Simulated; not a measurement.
# Br3Se4, r2SCAN: a self-consistent calculation at fixed positions

Program: an electronic-structure code (development build), plane waves with its own PAW datasets. The cell is a crystal's, with a point defect. It was generated, and needn't be a real material.

## Input

Lengths are in Å, energies in eV and positions fractional. Keys for the starting density, mixing and convergence are left out.

```yaml
crystal:
  lattice:
    - [-14.217457, -0.138613, 0.055553]
    - [-0.043704, -3.401805, 2.714797]
    - [0.022741, 3.385397, 2.693955]
  atoms:
    - { symbol: Br, position: [0.16623, 0.053314, 0.921557] }
    - { symbol: Br, position: [0.666121, 0.443584, 0.563863] }
    - { symbol: Br, position: [0.334921, 0.574732, 0.441541] }
    - { symbol: Se, position: [0.950162, 0.17836, 0.425528] }
    - { symbol: Se, position: [0.051524, 0.422574, 0.178676] }
    - { symbol: Se, position: [0.552599, 0.695132, 0.925254] }
    - { symbol: Se, position: [0.44774, 0.94233, 0.688917] }
kpoints:
  mp_grid: { grid: [2, 4, 4], shift: [0.5, 0.0, 0.0] }
magnetization:
  spin_polarized: false
scf:
  occupations: { method: fermi_dirac }
  lower_state_search: "off"
hamiltonian:
  pseudopotentials: { kind: paw }
  xc: r2scan
basis:
  ecutwfc: 500
```

## Result

- Free energy: -30290.9526 eV per cell, -4327.2789 eV per atom (its zero depends on the PAW datasets)
- Energy extrapolated to zero smearing: -30290.9188 eV per cell
- Valence electrons: 85
- k-points at the start of the run: 16
- Spin: not polarised

Electrons near each atom are the smooth valence density's integral over a sphere (radii in Å: Br 1.40, Se 1.40). The spheres may overlap, only waves up to 11 Å⁻¹ are summed, and the values aren't ionic charges.

| Atom | Electrons |
|---|---|
| Br 1 | 6.03 |
| Br 2 | 6.06 |
| Br 3 | 6.04 |
| Se 4 | 14.92 |
| Se 5 | 14.93 |
| Se 6 | 15.07 |
| Se 7 | 15.05 |

Long-wave Fourier components of the smooth valence density, as its integral over the cell times exp(-iG·r), in electrons:

| h k l | d, Å | Re | Im |
|---|---|---|---|
| 1 0 0 | 14.215 | -3.29 | -5.91 |
| 2 0 0 | 7.108 | 38.1 | -5.39 |
| 3 0 0 | 4.738 | 5.66 | -0.23 |
| 0 1 0 | 4.242 | -1.97 | -1.96 |
| 0 0 1 | 4.217 | -3.62 | 2.58 |
| 1 1 0 | 4.085 | -5.54 | -36.5 |
| 1 0 -1 | 4.050 | -4.99 | 28.3 |
| 1 -1 0 | 4.045 | -7.44 | 29.1 |
| 1 0 1 | 4.036 | -6.91 | -34.8 |
| 2 1 0 | 3.672 | 6.76 | 15.0 |
| 2 0 -1 | 3.637 | 4.74 | -20.6 |
| 2 0 1 | 3.617 | -0.67 | -22.4 |
| 2 -1 0 | 3.614 | -0.52 | 16.2 |
| 4 0 0 | 3.554 | 7.22 | 3.16 |

This state isn't known to be the ground state.
